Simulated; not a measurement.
# LaCo2As2, PBE: a self-consistent calculation at fixed positions

Program: an electronic-structure code (development build), plane waves with its own PAW datasets. The cell is a known structure type with other elements put in, then strained and with its atoms displaced. It was generated, and needn't be a real material.

## Input

Lengths are in Å, energies in eV and positions fractional. Keys for the starting density, mixing and convergence are left out.

```yaml
crystal:
  lattice:
    - [-0.001404, 3.98209, -0.028398]
    - [3.932956, -0.001404, 0.019453]
    - [1.937278, 2.031947, -5.663506]
  atoms:
    - { symbol: La, position: [0.945907, 0.965156, 0.040805] }
    - { symbol: Co, position: [0.620499, 0.204019, 0.553006] }
    - { symbol: Co, position: [0.256593, 0.75388, 0.492712] }
    - { symbol: As, position: [0.305356, 0.343809, 0.242627] }
    - { symbol: As, position: [0.608393, 0.625132, 0.766011] }
kpoints:
  mp_grid: { grid: [5, 5, 3], shift: [0.5, 0.0, 0.0] }
magnetization:
  spin_polarized: false
scf:
  occupations: { method: fermi_dirac }
  lower_state_search: "off"
hamiltonian:
  pseudopotentials: { kind: paw }
  xc: pbe
basis:
  ecutwfc: 420
```

## Result

- Free energy: -26217.1987 eV per cell, -5243.4397 eV per atom (its zero depends on the PAW datasets)
- Energy extrapolated to zero smearing: -26217.0902 eV per cell
- Valence electrons: 75
- k-points at the start of the run: 38
- Spin: not polarised

Electrons near each atom are the smooth valence density's integral over a sphere (radii in Å: La 1.40, Co 1.39, As 1.40). The spheres may overlap, only waves up to 11 Å⁻¹ are summed, and the values aren't ionic charges.

| Atom | Electrons |
|---|---|
| La 1 | 8.30 |
| Co 2 | 16.76 |
| Co 3 | 16.73 |
| As 4 | 14.33 |
| As 5 | 14.35 |

Long-wave Fourier components of the smooth valence density, as its integral over the cell times exp(-iG·r), in electrons:

| h k l | d, Å | Re | Im |
|---|---|---|---|
| 0 0 1 | 5.658 | -20.5 | 2.26 |
| 1 0 1 | 3.773 | -7.01 | -2.68 |
| 1 0 0 | 3.739 | -18.2 | -6.05 |
| 0 1 0 | 3.726 | -4.65 | 0.35 |
| 0 1 1 | 3.703 | -12.1 | -1.51 |
| 0 0 2 | 2.829 | 5.70 | -7.21 |
| 1 -1 0 | 2.799 | -0.38 | -2.16 |
| 1 1 1 | 2.797 | -0.52 | -1.12 |
| 1 0 2 | 2.759 | 10.6 | 1.15 |
| 0 1 -1 | 2.736 | 8.62 | 0.98 |
| 1 0 -1 | 2.719 | 28.5 | 13.1 |
| 0 1 2 | 2.709 | 7.49 | 0.30 |
| 1 -1 1 | 2.526 | 27.9 | 2.48 |
| 1 1 2 | 2.511 | 31.1 | 7.41 |

This state isn't known to be the ground state.
